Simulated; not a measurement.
# Li2Be2B2O6, RPBE: a self-consistent calculation at fixed positions

Program: an electronic-structure code (development build), plane waves with its own PAW datasets. The cell is a known structure type with other elements put in, at an estimated volume, with no exact symmetry. It was generated, and needn't be a real material.

## Input

Lengths are in Å, energies in eV and positions fractional. Keys for the starting density, mixing and convergence are left out.

```yaml
crystal:
  lattice:
    - [4.68328655, 0.05252417, -0.00490202]
    - [2.34504861, 4.13239547, 0.01942564]
    - [1.85412397, 1.54386508, 5.47303401]
  atoms:
    - { symbol: Li, position: [0.752176, 0.11774, 0.158031] }
    - { symbol: Li, position: [0.259484, 0.873775, 0.836531] }
    - { symbol: Be, position: [0.351472, 0.740682, 0.339822] }
    - { symbol: Be, position: [0.627363, 0.299753, 0.656593] }
    - { symbol: B, position: [0.077445, 0.405223, 0.272276] }
    - { symbol: B, position: [0.93707, 0.594876, 0.734115] }
    - { symbol: O, position: [0.124164, 0.703128, 0.205043] }
    - { symbol: O, position: [0.866001, 0.306562, 0.804822] }
    - { symbol: O, position: [0.325547, 0.095232, 0.26298] }
    - { symbol: O, position: [0.659635, 0.890181, 0.739854] }
    - { symbol: O, position: [0.247866, 0.588858, 0.656044] }
    - { symbol: O, position: [0.74807, 0.427802, 0.327514] }
kpoints:
  mp_grid: { grid: [5, 5, 4], shift: [0.0, 0.5, 0.0] }
magnetization:
  spin_polarized: false
scf:
  occupations: { method: fermi_dirac, width: 0.0139 }
  lower_state_search: "off"
hamiltonian:
  pseudopotentials: { kind: paw }
  xc: rpbe
basis:
  ecutwfc: 420
```

## Result

- Free energy: -4341.8583 eV per cell, -361.8215 eV per atom (its zero depends on the PAW datasets)
- Energy extrapolated to zero smearing: -4341.8583 eV per cell
- Valence electrons: 52
- k-points at the start of the run: 51
- Spin: not polarised

Electrons near each atom are the smooth valence density's integral over a sphere (radii in Å: Li 1.40, Be 1.31, B 1.15, O 0.95). The spheres may overlap, only waves up to 11 Å⁻¹ are summed, and the values aren't ionic charges.

| Atom | Electrons |
|---|---|
| Li 1 | 3.74 |
| Li 2 | 3.77 |
| Be 3 | 4.45 |
| Be 4 | 3.75 |
| B 5 | 5.04 |
| B 6 | 5.18 |
| O 7 | 5.93 |
| O 8 | 5.91 |
| O 9 | 6.00 |
| O 10 | 5.94 |
| O 11 | 6.01 |
| O 12 | 5.92 |

Long-wave Fourier components of the smooth valence density, as its integral over the cell times exp(-iG·r), in electrons:

| h k l | d, Å | Re | Im |
|---|---|---|---|
| 0 0 1 | 5.467 | -2.37 | -0.38 |
| 1 0 0 | 4.001 | 3.71 | -0.17 |
| 0 1 0 | 3.950 | -3.85 | 1.10 |
| 1 1 1 | 3.904 | -0.81 | -0.64 |
| 1 1 0 | 3.748 | 1.51 | -1.07 |
| 0 1 1 | 3.720 | 0.94 | -0.90 |
| 1 0 1 | 3.488 | -3.03 | 0.25 |
| 1 0 -1 | 3.020 | 7.12 | 1.49 |
| 0 1 -1 | 2.853 | 7.87 | -0.38 |
| 1 1 2 | 2.807 | 17.9 | 0.73 |
| 0 0 2 | 2.733 | -23.3 | 0.18 |
| 1 1 -1 | 2.638 | 1.70 | -0.18 |
| 0 1 2 | 2.605 | 5.66 | -0.63 |
| 1 0 2 | 2.434 | -7.31 | -0.26 |

This state isn't known to be the ground state.
